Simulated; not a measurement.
# O4Cl2Cd2Nb2, a composed functional: a self-consistent calculation at fixed positions

Program: an electronic-structure code (development build), plane waves with its own PAW datasets. The cell is a known structure type with other elements put in, then strained and with its atoms displaced. It was generated, and needn't be a real material.

## Input

Lengths are in Å, energies in eV and positions fractional. Keys for the starting density, mixing and convergence are left out.

```yaml
crystal:
  lattice:
    - [7.382478, 0.00094, 0.013658]
    - [0.000513, 4.037099, 0.018568]
    - [-1.167603, 0.026479, 5.770456]
  atoms:
    - { symbol: O, position: [0.868567, 0.234591, 0.532043] }
    - { symbol: O, position: [0.127883, 0.727688, 0.51142] }
    - { symbol: O, position: [0.400269, 0.247505, 0.576133] }
    - { symbol: O, position: [0.607404, 0.759094, 0.445036] }
    - { symbol: Cl, position: [0.813428, 0.76449, 0.04579] }
    - { symbol: Cl, position: [0.188035, 0.258186, 0.96372] }
    - { symbol: Cd, position: [0.918622, 0.784135, 0.658348] }
    - { symbol: Cd, position: [0.099146, 0.24018, 0.336479] }
    - { symbol: Nb, position: [0.588609, 0.299185, 0.313554] }
    - { symbol: Nb, position: [0.402627, 0.745995, 0.704777] }
kpoints:
  mp_grid: { grid: [3, 5, 3], shift: [0.0, 0.5, 0.5] }
magnetization:
  spin_polarized: false
scf:
  occupations: { method: gaussian, width: 0.2255 }
  lower_state_search: "off"
hamiltonian:
  pseudopotentials: { kind: paw }
  xc: { exchange: r2scan, correlation: pbesol }
basis:
  ecutwfc: 500
```

## Result

- Free energy: -30150.1353 eV per cell, -3015.0135 eV per atom (its zero depends on the PAW datasets)
- Energy extrapolated to zero smearing: -30150.0555 eV per cell
- Valence electrons: 104
- k-points at the start of the run: 23
- Spin: not polarised

Electrons near each atom are the smooth valence density's integral over a sphere (radii in Å: O 0.95, Cl 1.28, Cd 1.40, Nb 1.40). The spheres may overlap, only waves up to 11 Å⁻¹ are summed, and the values aren't ionic charges.

| Atom | Electrons |
|---|---|
| O 1 | 5.74 |
| O 2 | 5.79 |
| O 3 | 5.72 |
| O 4 | 5.72 |
| Cl 5 | 6.23 |
| Cl 6 | 6.27 |
| Cd 7 | 19.15 |
| Cd 8 | 18.73 |
| Nb 9 | 11.03 |
| Nb 10 | 11.02 |

Long-wave Fourier components of the smooth valence density, as its integral over the cell times exp(-iG·r), in electrons:

| h k l | d, Å | Re | Im |
|---|---|---|---|
| 1 0 0 | 7.239 | 15.8 | -1.90 |
| 0 0 1 | 5.772 | -35.8 | 2.02 |
| 1 0 -1 | 5.019 | -4.58 | -1.19 |
| 1 0 1 | 4.134 | -6.48 | 0.58 |
| 0 1 0 | 4.037 | 1.76 | 0.05 |
| 2 0 0 | 3.619 | 14.7 | -1.09 |
| 1 1 0 | 3.529 | -8.58 | 2.15 |
| 1 -1 0 | 3.523 | 19.2 | 0.60 |
| 2 0 -1 | 3.380 | 22.2 | -0.69 |
| 0 1 1 | 3.323 | -32.1 | 3.60 |
| 0 1 -1 | 3.294 | 29.6 | -3.41 |
| 1 -1 -1 | 3.156 | -6.92 | 3.54 |
| 1 1 -1 | 3.136 | 8.44 | -4.70 |
| 1 1 1 | 2.900 | -17.4 | 1.00 |

This state isn't known to be the ground state.
